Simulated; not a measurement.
# CrO3Eu, a composed functional: a self-consistent calculation at fixed positions

Program: an electronic-structure code (development build), plane waves with its own PAW datasets. The cell is a known structure type with other elements put in, at an estimated volume. It was generated, and needn't be a real material.

## Input

Lengths are in Å, energies in eV and positions fractional. Keys for the starting density, mixing and convergence are left out.

```yaml
crystal:
  lattice:
    - [3.86087, 0.0, 0.0]
    - [0.0, 3.86087, 0.0]
    - [0.0, 0.0, 3.86087]
  atoms:
    - { symbol: Cr, position: [0.5, 0.5, 0.5], spin: 3.0 }
    - { symbol: O, position: [0.5, 0.5, 0.0] }
    - { symbol: O, position: [0.0, 0.5, 0.5] }
    - { symbol: O, position: [0.5, 0.0, 0.5] }
    - { symbol: Eu, position: [0.0, 0.0, 0.0], spin: 7.0 }
kpoints:
  mp_grid: { grid: [5, 5, 5], shift: [0, 0, 0] }
magnetization:
  spin_polarized: true
scf:
  occupations: { method: gaussian, width: 0.0178 }
hamiltonian:
  pseudopotentials: { kind: paw }
  xc: { preset: r2scan0, exx: 0.18 }
basis:
  ecutwfc: 500
```

## Result

- Free energy: -13870.9273 eV per cell, -2774.1855 eV per atom (its zero depends on the PAW datasets)
- Energy extrapolated to zero smearing: -13870.9273 eV per cell
- Valence electrons: 49
- k-points at the start of the run: 10
- Spin: collinear
- Total spin moment of the cell: about 9.0 μB

Electrons near each atom are the smooth valence density's integral over a sphere (radii in Å: Cr 1.40, O 0.95, Eu 1.40). The spheres may overlap, only waves up to 11 Å⁻¹ are summed, and the values aren't ionic charges. The spin moments are the program's own, from other spheres that don't overlap.

| Atom | Electrons | Spin moment, μB |
|---|---|---|
| Cr 1 | 14.55 | 2.32 |
| O 2 | 5.80 | 0.03 |
| O 3 | 5.79 | -0.03 |
| O 4 | 5.79 | -0.03 |
| Eu 5 | 14.40 | 6.16 |

Long-wave Fourier components of the smooth valence density, as the integral over the cell of the density times exp(-iG·r), in electrons:

| h k l | d, Å | Re | Im |
|---|---|---|---|
| 0 0 1 | 3.861 | -4.28 | 0.00 |
| 0 1 0 | 3.861 | -4.31 | 0.00 |
| 1 0 0 | 3.861 | -4.31 | 0.00 |
| 0 1 1 | 2.730 | 13.1 | 0.00 |
| 0 1 -1 | 2.730 | 13.1 | 0.00 |
| 1 0 1 | 2.730 | 13.1 | 0.00 |
| 1 0 -1 | 2.730 | 13.1 | 0.00 |
| 1 1 0 | 2.730 | 13.1 | 0.00 |
| 1 -1 0 | 2.730 | 13.1 | 0.00 |
| 1 1 1 | 2.229 | 10.1 | 0.00 |
| 1 1 -1 | 2.229 | 10.1 | 0.00 |
| 1 -1 1 | 2.229 | 10.1 | 0.00 |
| 1 -1 -1 | 2.229 | 10.1 | 0.00 |
| 0 0 2 | 1.930 | 20.6 | 0.00 |

This state isn't known to be the ground state. A hybrid can settle in a wrong state on a partly filled d or f shell, so these values are doubtful.
